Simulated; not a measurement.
# Eu4Ag4Pt4, PBE: a self-consistent calculation at fixed positions

Program: an electronic-structure code (development build), plane waves with its own PAW datasets. The cell is a known structure type with other elements put in, at an estimated volume. It was generated, and needn't be a real material.

## Input

Lengths are in Å, energies in eV and positions fractional. Keys for the starting density, mixing and convergence are left out.

```yaml
crystal:
  lattice:
    - [6.714415, 0.0, 0.0]
    - [0.0, 6.714415, 0.0]
    - [0.0, 0.0, 6.714415]
  atoms:
    - { symbol: Eu, position: [0.134, 0.134, 0.134] }
    - { symbol: Eu, position: [0.366, 0.866, 0.634] }
    - { symbol: Eu, position: [0.634, 0.366, 0.866] }
    - { symbol: Eu, position: [0.866, 0.634, 0.366] }
    - { symbol: Ag, position: [0.835, 0.835, 0.835] }
    - { symbol: Ag, position: [0.665, 0.165, 0.335] }
    - { symbol: Ag, position: [0.335, 0.665, 0.165] }
    - { symbol: Ag, position: [0.165, 0.335, 0.665] }
    - { symbol: Pt, position: [0.419, 0.419, 0.419] }
    - { symbol: Pt, position: [0.081, 0.581, 0.919] }
    - { symbol: Pt, position: [0.919, 0.081, 0.581] }
    - { symbol: Pt, position: [0.581, 0.919, 0.081] }
kpoints:
  mp_grid: { grid: [3, 3, 3], shift: [0.5, 0.5, 0.5] }
magnetization:
  spin_polarized: false
scf:
  occupations: { method: fermi_dirac }
  lower_state_search: "off"
hamiltonian:
  pseudopotentials: { kind: paw }
  xc: pbe
basis:
  ecutwfc: 420
```

## Result

- Free energy: -115494.6231 eV per cell, -9624.5519 eV per atom (its zero depends on the PAW datasets)
- Energy extrapolated to zero smearing: -115492.7303 eV per cell
- Valence electrons: 216
- k-points at the start of the run: 4
- Spin: not polarised

Electrons near each atom are the smooth valence density's integral over a sphere (radii in Å: Eu 1.40, Ag 1.40, Pt 1.40). The spheres may overlap, only waves up to 11 Å⁻¹ are summed, and the values aren't ionic charges.

| Atom | Electrons |
|---|---|
| Eu 1 | 14.62 |
| Eu 2 | 14.62 |
| Eu 3 | 14.62 |
| Eu 4 | 14.62 |
| Ag 5 | 18.45 |
| Ag 6 | 18.45 |
| Ag 7 | 18.45 |
| Ag 8 | 18.45 |
| Pt 9 | 17.12 |
| Pt 10 | 17.12 |
| Pt 11 | 17.12 |
| Pt 12 | 17.12 |

Long-wave Fourier components of the smooth valence density, as its integral over the cell times exp(-iG·r), in electrons:

| h k l | d, Å | Re | Im |
|---|---|---|---|
| 0 1 1 | 4.748 | 0.00 | 27.1 |
| 0 1 -1 | 4.748 | 0.00 | 27.1 |
| 1 0 1 | 4.748 | 0.00 | 27.1 |
| 1 0 -1 | 4.748 | 0.00 | -27.1 |
| 1 1 0 | 4.748 | 0.00 | 27.1 |
| 1 -1 0 | 4.748 | 0.00 | 27.1 |
| 1 1 1 | 3.877 | -13.8 | -12.1 |
| 1 1 -1 | 3.877 | -13.8 | 12.1 |
| 1 -1 1 | 3.877 | -13.8 | 12.1 |
| 1 -1 -1 | 3.877 | -13.8 | -12.1 |
| 0 0 2 | 3.357 | -5.77 | 0.00 |
| 0 2 0 | 3.357 | -5.77 | 0.00 |
| 2 0 0 | 3.357 | -5.77 | 0.00 |
| 0 1 2 | 3.003 | 0.00 | -35.4 |

This state isn't known to be the ground state.
